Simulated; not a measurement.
# Cu4AgLu, PBE: a self-consistent calculation at fixed positions

Program: an electronic-structure code (development build), plane waves with its own PAW datasets. The cell is a known structure type with other elements put in, at an estimated volume. It was generated, and needn't be a real material.

## Input

Lengths are in Å, energies in eV and positions fractional. Keys for the starting density, mixing and convergence are left out.

```yaml
crystal:
  lattice:
    - [0.0, 3.545118, 3.545118]
    - [3.545118, 0.0, 3.545118]
    - [3.545118, 3.545118, 0.0]
  atoms:
    - { symbol: Cu, position: [0.37413, 0.37413, 0.37413] }
    - { symbol: Cu, position: [0.87761, 0.37413, 0.37413] }
    - { symbol: Cu, position: [0.37413, 0.37413, 0.87761] }
    - { symbol: Cu, position: [0.37413, 0.87761, 0.37413] }
    - { symbol: Ag, position: [0.0, 0.0, 0.0] }
    - { symbol: Lu, position: [0.75, 0.75, 0.75] }
kpoints:
  mp_grid: { grid: [5, 5, 5], shift: [0.0, 0.0, 0.0] }
magnetization:
  spin_polarized: false
scf:
  occupations: { method: cold, width: 0.0946 }
  lower_state_search: "off"
hamiltonian:
  pseudopotentials: { kind: paw }
  xc: pbe
basis:
  ecutwfc: 420
```

## Result

- Free energy: -48824.9129 eV per cell, -8137.4855 eV per atom (its zero depends on the PAW datasets)
- Energy extrapolated to zero smearing: -48824.9092 eV per cell
- Valence electrons: 120
- k-points at the start of the run: 10
- Spin: not polarised

Electrons near each atom are the smooth valence density's integral over a sphere (radii in Å: Cu 1.40, Ag 1.40, Lu 1.40). The spheres may overlap, only waves up to 11 Å⁻¹ are summed, and the values aren't ionic charges.

| Atom | Electrons |
|---|---|
| Cu 1 | 18.72 |
| Cu 2 | 18.72 |
| Cu 3 | 18.72 |
| Cu 4 | 18.72 |
| Ag 5 | 17.94 |
| Lu 6 | 22.74 |

Long-wave Fourier components of the smooth valence density, as its integral over the cell times exp(-iG·r), in electrons:

| h k l | d, Å | Re | Im |
|---|---|---|---|
| 0 1 0 | 4.093 | -7.62 | -3.52 |
| 1 0 0 | 4.093 | -7.62 | -3.52 |
| 0 0 1 | 4.093 | -7.62 | -3.52 |
| 1 1 1 | 4.093 | -7.62 | 3.52 |
| 1 1 0 | 3.545 | -5.35 | 0.00 |
| 0 1 1 | 3.545 | -5.35 | 0.00 |
| 1 0 1 | 3.545 | -5.35 | 0.00 |
| 1 -1 0 | 2.507 | 26.1 | 0.00 |
| 0 1 -1 | 2.507 | 26.1 | 0.00 |
| 1 0 -1 | 2.507 | 26.1 | 0.00 |
| 1 2 1 | 2.507 | 26.1 | 0.00 |
| 2 1 1 | 2.507 | 26.1 | 0.00 |
| 1 1 2 | 2.507 | 26.1 | 0.00 |
| 0 2 1 | 2.138 | 26.0 | -30.1 |

This state isn't known to be the ground state.
